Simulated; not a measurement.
# ThNi2, a composed functional: a self-consistent calculation at fixed positions

Program: an electronic-structure code (development build), plane waves with its own PAW datasets. The cell is a known structure type with other elements put in, at an estimated volume. It was generated, and needn't be a real material.

## Input

Lengths are in Å, energies in eV and positions fractional. Keys for the starting density, mixing and convergence are left out.

```yaml
crystal:
  lattice:
    - [-2.20125, 2.20125, 2.700558]
    - [2.20125, -2.20125, 2.700558]
    - [2.20125, 2.20125, -2.700558]
  atoms:
    - { symbol: Th, position: [0.0, 0.0, 0.0] }
    - { symbol: Ni, position: [0.75, 0.25, 0.5] }
    - { symbol: Ni, position: [0.25, 0.75, 0.5] }
kpoints:
  mp_grid: { grid: [5, 5, 6], shift: [0.0, 0.0, 0.5] }
magnetization:
  spin_polarized: false
scf:
  occupations: { method: fermi_dirac }
  lower_state_search: "off"
hamiltonian:
  pseudopotentials: { kind: paw }
  xc: { exchange: { slater: 0.43, pbe: 0.57 }, correlation: pbe }
basis:
  ecutwfc: 420
```

## Result

- Free energy: -24627.7939 eV per cell, -8209.2646 eV per atom (its zero depends on the PAW datasets)
- Energy extrapolated to zero smearing: -24627.7481 eV per cell
- Valence electrons: 48
- k-points at the start of the run: 45
- Spin: not polarised

Electrons near each atom are the smooth valence density's integral over a sphere (radii in Å: Th 1.40, Ni 1.38). The spheres may overlap, only waves up to 11 Å⁻¹ are summed, and the values aren't ionic charges.

| Atom | Electrons |
|---|---|
| Th 1 | 9.09 |
| Ni 2 | 18.01 |
| Ni 3 | 18.01 |

Long-wave Fourier components of the smooth valence density, as the integral over the cell of the density times exp(-iG·r), in electrons:

| h k l | d, Å | Re | Im |
|---|---|---|---|
| 0 1 0 | 3.413 | 4.87 | 0.00 |
| 0 1 -1 | 3.413 | 4.87 | 0.00 |
| 1 0 0 | 3.413 | 4.87 | 0.00 |
| 1 0 -1 | 3.413 | 4.87 | 0.00 |
| 0 0 1 | 3.113 | -23.6 | 0.00 |
| 1 -1 0 | 3.113 | -23.6 | 0.00 |
| 1 1 -1 | 2.701 | -22.6 | 0.00 |
| 1 -1 1 | 2.201 | 24.1 | 0.00 |
| 1 -1 -1 | 2.201 | 24.1 | 0.00 |
| 0 2 -1 | 2.040 | 22.4 | 0.00 |
| 1 1 0 | 2.040 | 22.4 | 0.00 |
| 1 1 -2 | 2.040 | 22.4 | 0.00 |
| 2 0 -1 | 2.040 | 22.4 | 0.00 |
| 0 1 1 | 1.850 | 0.54 | 0.00 |

This state isn't known to be the ground state. Spin polarisation was switched off, and a magnetic state may lie much lower.
